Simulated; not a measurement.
# SmAl2Si2, PBE: a self-consistent calculation at fixed positions

Program: an electronic-structure code (development build), plane waves with its own PAW datasets. The cell is strained, with displaced atoms. It was generated, and needn't be a real material.

## Input

Lengths are in Å, energies in eV and positions fractional. Keys for the starting density, mixing and convergence are left out.

```yaml
crystal:
  lattice:
    - [4.154105, 0.050769, -0.074069]
    - [-2.033085, 3.529285, 0.018205]
    - [-0.118506, -0.034787, 6.676267]
  atoms:
    - { symbol: Sm, position: [0.004861, 0.999955, 0.998089] }
    - { symbol: Al, position: [0.33869, 0.655514, 0.642453] }
    - { symbol: Al, position: [0.675467, 0.346594, 0.360369] }
    - { symbol: Si, position: [0.319791, 0.651585, 0.26707] }
    - { symbol: Si, position: [0.660079, 0.32427, 0.742583] }
kpoints:
  mp_grid: { grid: [5, 5, 3], shift: [0.0, 0.0, 0.5] }
magnetization:
  spin_polarized: true
scf:
  occupations: { method: gaussian, width: 0.0827 }
hamiltonian:
  pseudopotentials: { kind: paw }
  xc: pbe
basis:
  ecutwfc: 420
```

## Result

- Free energy: -10592.7482 eV per cell, -2118.5496 eV per atom (its zero depends on the PAW datasets)
- Energy extrapolated to zero smearing: -10592.7327 eV per cell
- Valence electrons: 30
- k-points at the start of the run: 38
- Spin: collinear
- Total spin moment of the cell: about 5.7 μB

Electrons near each atom are the smooth valence density's integral over a sphere (radii in Å: Sm 1.40, Al 1.40, Si 1.40). The spheres may overlap, only waves up to 11 Å⁻¹ are summed, and the values aren't ionic charges. The spin moments are the program's own, from other spheres that don't overlap.

| Atom | Electrons | Spin moment, μB |
|---|---|---|
| Sm 1 | 13.83 | 5.47 |
| Al 2 | 2.27 | -0.01 |
| Al 3 | 2.25 | -0.01 |
| Si 4 | 3.60 | -0.03 |
| Si 5 | 3.60 | -0.03 |

Long-wave Fourier components of the smooth valence density, as the integral over the cell of the density times exp(-iG·r), in electrons:

| h k l | d, Å | Re | Im |
|---|---|---|---|
| 0 0 1 | 6.673 | 10.6 | 0.21 |
| 1 0 0 | 3.623 | 7.63 | -0.39 |
| 0 1 0 | 3.554 | 7.33 | -0.13 |
| 1 -1 0 | 3.547 | 7.60 | -0.26 |
| 0 0 2 | 3.336 | 6.36 | 0.42 |
| 1 0 -1 | 3.233 | 11.4 | -0.12 |
| 1 -1 -1 | 3.166 | 8.18 | -0.48 |
| 0 1 -1 | 3.150 | 8.23 | -0.34 |
| 1 0 1 | 3.137 | 8.11 | -0.30 |
| 0 1 1 | 3.124 | 11.0 | 0.22 |
| 1 -1 1 | 3.100 | 10.7 | -0.24 |
| 1 0 -2 | 2.499 | 7.77 | -0.36 |
| 1 -1 -2 | 2.462 | 7.49 | -0.34 |
| 0 1 -2 | 2.445 | 7.47 | -0.06 |

This state isn't known to be the ground state. An open f shell has many self-consistent states, and a run often ends in a higher one.
